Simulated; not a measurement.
# TiS2Li, RPBE: a self-consistent calculation at fixed positions

Program: an electronic-structure code (development build), plane waves with its own PAW datasets. The cell is a known structure type with other elements put in, then strained and with its atoms displaced. It was generated, and needn't be a real material.

## Input

Lengths are in Å, energies in eV and positions fractional. Keys for the starting density, mixing and convergence are left out.

```yaml
crystal:
  lattice:
    - [1.767991, 3.071031, 0.005006]
    - [-1.7908, 3.0842, 0.002375]
    - [0.004584, 0.007423, 6.166564]
  atoms:
    - { symbol: Ti, position: [0.956748, 0.037595, 0.975123] }
    - { symbol: S, position: [0.301932, 0.359295, 0.229805] }
    - { symbol: S, position: [0.682815, 0.671657, 0.749794] }
    - { symbol: Li, position: [0.032633, 0.981082, 0.49222] }
kpoints:
  mp_grid: { grid: [6, 6, 3], shift: [0.5, 0.5, 0.0] }
magnetization:
  spin_polarized: false
scf:
  occupations: { method: fermi_dirac, width: 0.1368 }
  lower_state_search: "off"
hamiltonian:
  pseudopotentials: { kind: paw }
  xc: rpbe
basis:
  ecutwfc: 420
```

## Result

- Free energy: -4526.0561 eV per cell, -1131.5140 eV per atom (its zero depends on the PAW datasets)
- Energy extrapolated to zero smearing: -4525.9834 eV per cell
- Valence electrons: 27
- k-points at the start of the run: 54
- Spin: not polarised

Electrons near each atom are the smooth valence density's integral over a sphere (radii in Å: Ti 1.40, S 1.32, Li 1.40). The spheres may overlap, only waves up to 11 Å⁻¹ are summed, and the values aren't ionic charges.

| Atom | Electrons |
|---|---|
| Ti 1 | 10.85 |
| S 2 | 5.38 |
| S 3 | 5.47 |
| Li 4 | 2.76 |

Long-wave Fourier components of the smooth valence density, as its integral over the cell times exp(-iG·r), in electrons:

| h k l | d, Å | Re | Im |
|---|---|---|---|
| 0 0 1 | 6.167 | 8.33 | 1.50 |
| 0 1 0 | 3.091 | 5.97 | -1.21 |
| 0 0 2 | 3.083 | 3.33 | 1.74 |
| 1 1 0 | 3.078 | 6.08 | 0.26 |
| 1 0 0 | 3.071 | 6.93 | 1.52 |
| 0 1 -1 | 2.763 | 8.04 | -3.31 |
| 0 1 1 | 2.763 | 1.08 | -0.72 |
| 1 1 1 | 2.756 | 8.39 | 1.41 |
| 1 0 1 | 2.752 | 0.13 | 2.64 |
| 1 1 -1 | 2.751 | 1.12 | -0.13 |
| 1 0 -1 | 2.746 | 9.04 | 1.17 |
| 0 1 -2 | 2.183 | 7.59 | -3.09 |
| 0 1 2 | 2.183 | 7.83 | 0.75 |
| 1 1 2 | 2.181 | 8.10 | 1.97 |

This state isn't known to be the ground state.
